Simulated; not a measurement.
# Mn2V2As2, PBE: a self-consistent calculation at fixed positions

Program: an electronic-structure code (development build), plane waves with its own PAW datasets. The cell matches entry 1008988 of the Crystallography Open Database, at 1.044 times its volume per atom.

## Input

Lengths are in Å, energies in eV and positions fractional. Keys for the starting density, mixing and convergence are left out.

```yaml
crystal:
  lattice:
    - [3.776115, 0.0, 0.0]
    - [0.0, 3.776115, 0.0]
    - [0.0, 0.0, 6.577257]
  atoms:
    - { symbol: Mn, position: [0.0, 0.5, 0.351] }
    - { symbol: Mn, position: [0.5, 0.0, 0.649] }
    - { symbol: V, position: [0.0, 0.0, 0.0] }
    - { symbol: V, position: [0.5, 0.5, 0.0] }
    - { symbol: As, position: [0.0, 0.5, 0.727] }
    - { symbol: As, position: [0.5, 0.0, 0.273] }
kpoints:
  mp_grid: { grid: [5, 5, 3], shift: [0.5, 0.5, 0.0] }
magnetization:
  spin_polarized: false
scf:
  occupations: { method: fermi_dirac }
  lower_state_search: "off"
hamiltonian:
  pseudopotentials: { kind: paw }
  xc: pbe
basis:
  ecutwfc: 420
```

## Result

- Free energy: -23334.6445 eV per cell, -3889.1074 eV per atom (its zero depends on the PAW datasets)
- Energy extrapolated to zero smearing: -23334.4994 eV per cell
- Valence electrons: 86
- k-points at the start of the run: 12
- Spin: not polarised

Electrons near each atom are the smooth valence density's integral over a sphere (radii in Å: Mn 1.40, V 1.40, As 1.40). The spheres may overlap, only waves up to 11 Å⁻¹ are summed, and the values aren't ionic charges.

| Atom | Electrons |
|---|---|
| Mn 1 | 14.30 |
| Mn 2 | 14.30 |
| V 3 | 12.31 |
| V 4 | 12.31 |
| As 5 | 14.31 |
| As 6 | 14.31 |

Long-wave Fourier components of the smooth valence density, as its integral over the cell times exp(-iG·r), in electrons:

| h k l | d, Å | Re | Im |
|---|---|---|---|
| 0 0 1 | 6.577 | 3.15 | 0.00 |
| 0 0 2 | 3.289 | -9.11 | 0.00 |
| 0 1 1 | 3.275 | 0.00 | -3.30 |
| 0 1 -1 | 3.275 | 0.00 | 3.30 |
| 1 0 1 | 3.275 | 0.00 | 3.30 |
| 1 0 -1 | 3.275 | 0.00 | -3.30 |
| 1 1 0 | 2.670 | -22.6 | 0.00 |
| 1 -1 0 | 2.670 | -22.6 | 0.00 |
| 0 1 2 | 2.480 | 0.00 | -12.3 |
| 0 1 -2 | 2.480 | 0.00 | 12.3 |
| 1 0 2 | 2.480 | 0.00 | 12.3 |
| 1 0 -2 | 2.480 | 0.00 | -12.3 |
| 1 1 1 | 2.474 | 27.4 | 0.00 |
| 1 1 -1 | 2.474 | 27.4 | 0.00 |

This state isn't known to be the ground state.
